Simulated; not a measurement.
# Sr4Ga4H4Si4, a composed functional: a self-consistent calculation at fixed positions

Program: an electronic-structure code (development build), plane waves with its own PAW datasets. The cell is a slab in vacuum. It was generated, and needn't be a real material.

## Input

Lengths are in Å, energies in eV and positions fractional. Keys for the starting density, mixing and convergence are left out.

```yaml
crystal:
  lattice:
    - [4.117533, 0.0, 0.0]
    - [-0.038408, -5.139735, 0.0]
    - [0.0, 0.0, 30.57993905]
  atoms:
    - { symbol: Sr, position: [0.742005, 0.998269, 0.31991591] }
    - { symbol: Sr, position: [0.209551, 0.957747, 0.43822449] }
    - { symbol: Sr, position: [0.711456, 0.927154, 0.56110925] }
    - { symbol: Sr, position: [0.204009, 0.873851, 0.67725267] }
    - { symbol: Ga, position: [0.275571, 0.530737, 0.3587923] }
    - { symbol: Ga, position: [0.729017, 0.499556, 0.47987289] }
    - { symbol: Ga, position: [0.201358, 0.436149, 0.59800246] }
    - { symbol: Ga, position: [0.683926, 0.443343, 0.72204] }
    - { symbol: H, position: [0.233853, 0.88967, 0.3589676] }
    - { symbol: H, position: [0.731522, 0.853799, 0.4794302] }
    - { symbol: H, position: [0.201752, 0.803254, 0.59930007] }
    - { symbol: H, position: [0.666383, 0.800602, 0.71952945] }
    - { symbol: Si, position: [0.252288, 0.447073, 0.27796001] }
    - { symbol: Si, position: [0.730159, 0.408452, 0.39536241] }
    - { symbol: Si, position: [0.233802, 0.370336, 0.52365525] }
    - { symbol: Si, position: [0.732009, 0.336321, 0.64169718] }
kpoints:
  mp_grid: { grid: [5, 4, 1], shift: [0.0, 0.0, 0.0] }
magnetization:
  spin_polarized: false
scf:
  occupations: { method: cold, width: 0.0784 }
  lower_state_search: "off"
hamiltonian:
  pseudopotentials: { kind: paw }
  xc: { exchange: r2scan, correlation: pbe }
efield:
  axis: 3
  dipole_correction: true
basis:
  ecutwfc: 500
```

## Result

- Free energy: -32001.4356 eV per cell, -2000.0897 eV per atom (its zero depends on the PAW datasets)
- Energy extrapolated to zero smearing: -32001.4353 eV per cell
- Valence electrons: 112
- k-points at the start of the run: 11
- Spin: not polarised

Electrons near each atom are the smooth valence density's integral over a sphere (radii in Å: Sr 1.40, Ga 1.40, H 0.66, Si 1.40). The spheres may overlap, only waves up to 11 Å⁻¹ are summed, and the values aren't ionic charges.

| Atom | Electrons |
|---|---|
| Sr 1 | 7.99 |
| Sr 2 | 8.01 |
| Sr 3 | 8.01 |
| Sr 4 | 8.02 |
| Ga 5 | 12.27 |
| Ga 6 | 12.07 |
| Ga 7 | 12.23 |
| Ga 8 | 11.80 |
| H 9 | 0.68 |
| H 10 | 0.68 |
| H 11 | 0.68 |
| H 12 | 0.66 |
| Si 13 | 2.86 |
| Si 14 | 3.36 |
| Si 15 | 3.38 |
| Si 16 | 3.34 |

Long-wave Fourier components of the smooth valence density, as the integral over the cell of the density times exp(-iG·r), in electrons:

| h k l | d, Å | Re | Im |
|---|---|---|---|
| 0 0 1 | 30.580 | -73.6 | 6.44 |
| 0 0 2 | 15.290 | 4.23 | -0.85 |
| 0 0 3 | 10.193 | 23.5 | -6.44 |
| 0 0 4 | 7.645 | -4.92 | 0.33 |
| 0 0 5 | 6.116 | -11.2 | 10.6 |
| 0 1 0 | 5.140 | -23.5 | 0.45 |
| 0 0 6 | 5.097 | 2.95 | -4.78 |
| 0 1 1 | 5.069 | 16.8 | -7.47 |
| 0 1 -1 | 5.069 | 11.6 | 4.86 |
| 0 1 2 | 4.872 | -3.13 | 2.29 |
| 0 1 -2 | 4.872 | 3.61 | 0.44 |
| 0 1 3 | 4.589 | 0.86 | 7.72 |
| 0 1 -3 | 4.589 | -5.39 | -5.49 |
| 0 0 7 | 4.369 | 6.86 | -17.5 |

This state isn't known to be the ground state.
